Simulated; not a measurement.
# K2CdSe2F6, PBE: a self-consistent calculation at fixed positions

Program: an electronic-structure code (development build), plane waves with its own PAW datasets. The cell is a known structure type with other elements put in, then strained and with its atoms displaced. It was generated, and needn't be a real material.

## Input

Lengths are in Å, energies in eV and positions fractional. Keys for the starting density, mixing and convergence are left out.

```yaml
crystal:
  lattice:
    - [5.776833, 0.008183, -0.073924]
    - [-2.88133, 5.114562, 0.058232]
    - [-0.086676, -3.385204, 6.546489]
  atoms:
    - { symbol: K, position: [0.819724, 0.620181, 0.414969] }
    - { symbol: K, position: [0.200555, 0.393896, 0.574759] }
    - { symbol: Cd, position: [0.011184, 0.979792, 0.99523] }
    - { symbol: Se, position: [0.619081, 0.258288, 0.897418] }
    - { symbol: Se, position: [0.352373, 0.742033, 0.13676] }
    - { symbol: F, position: [0.747596, 0.027726, 0.767533] }
    - { symbol: F, position: [0.794951, 0.520632, 0.784199] }
    - { symbol: F, position: [0.297994, 0.017977, 0.757814] }
    - { symbol: F, position: [0.246426, 0.971337, 0.231097] }
    - { symbol: F, position: [0.735784, 0.986555, 0.244507] }
    - { symbol: F, position: [0.273547, 0.52747, 0.242976] }
kpoints:
  mp_grid: { grid: [4, 4, 3], shift: [0.5, 0.0, 0.0] }
magnetization:
  spin_polarized: false
scf:
  occupations: { method: fermi_dirac }
  lower_state_search: "off"
hamiltonian:
  pseudopotentials: { kind: paw }
  xc: pbe
basis:
  ecutwfc: 420
```

## Result

- Free energy: -27108.4987 eV per cell, -2464.4090 eV per atom (its zero depends on the PAW datasets)
- Energy extrapolated to zero smearing: -27108.4116 eV per cell
- Valence electrons: 112
- k-points at the start of the run: 24
- Spin: not polarised

Electrons near each atom are the smooth valence density's integral over a sphere (radii in Å: K 1.40, Cd 1.40, Se 1.40, F 0.96). The spheres may overlap, only waves up to 11 Å⁻¹ are summed, and the values aren't ionic charges.

| Atom | Electrons |
|---|---|
| K 1 | 7.81 |
| K 2 | 7.82 |
| Cd 3 | 18.73 |
| Se 4 | 16.34 |
| Se 5 | 17.01 |
| F 6 | 6.74 |
| F 7 | 6.75 |
| F 8 | 6.86 |
| F 9 | 6.86 |
| F 10 | 6.73 |
| F 11 | 6.88 |

Long-wave Fourier components of the smooth valence density, as its integral over the cell times exp(-iG·r), in electrons:

| h k l | d, Å | Re | Im |
|---|---|---|---|
| 0 0 1 | 6.559 | 29.8 | -2.25 |
| 0 1 -1 | 4.944 | -1.01 | -0.59 |
| 1 -1 0 | 4.898 | -2.37 | -4.90 |
| 1 0 0 | 4.858 | 2.42 | -2.75 |
| 0 1 0 | 4.556 | 17.3 | 4.11 |
| 1 0 -1 | 4.516 | 19.1 | -0.84 |
| 1 -1 1 | 4.428 | 17.3 | -6.14 |
| 1 -1 -1 | 3.562 | -18.9 | -7.30 |
| 0 1 -2 | 3.532 | -18.6 | -3.92 |
| 1 0 1 | 3.488 | -18.3 | 1.63 |
| 0 0 2 | 3.280 | -11.3 | 2.82 |
| 0 1 1 | 3.132 | 41.1 | 0.41 |
| 1 0 -2 | 3.128 | 43.9 | 1.14 |
| 1 -1 2 | 3.059 | 42.2 | -4.25 |

This state isn't known to be the ground state.
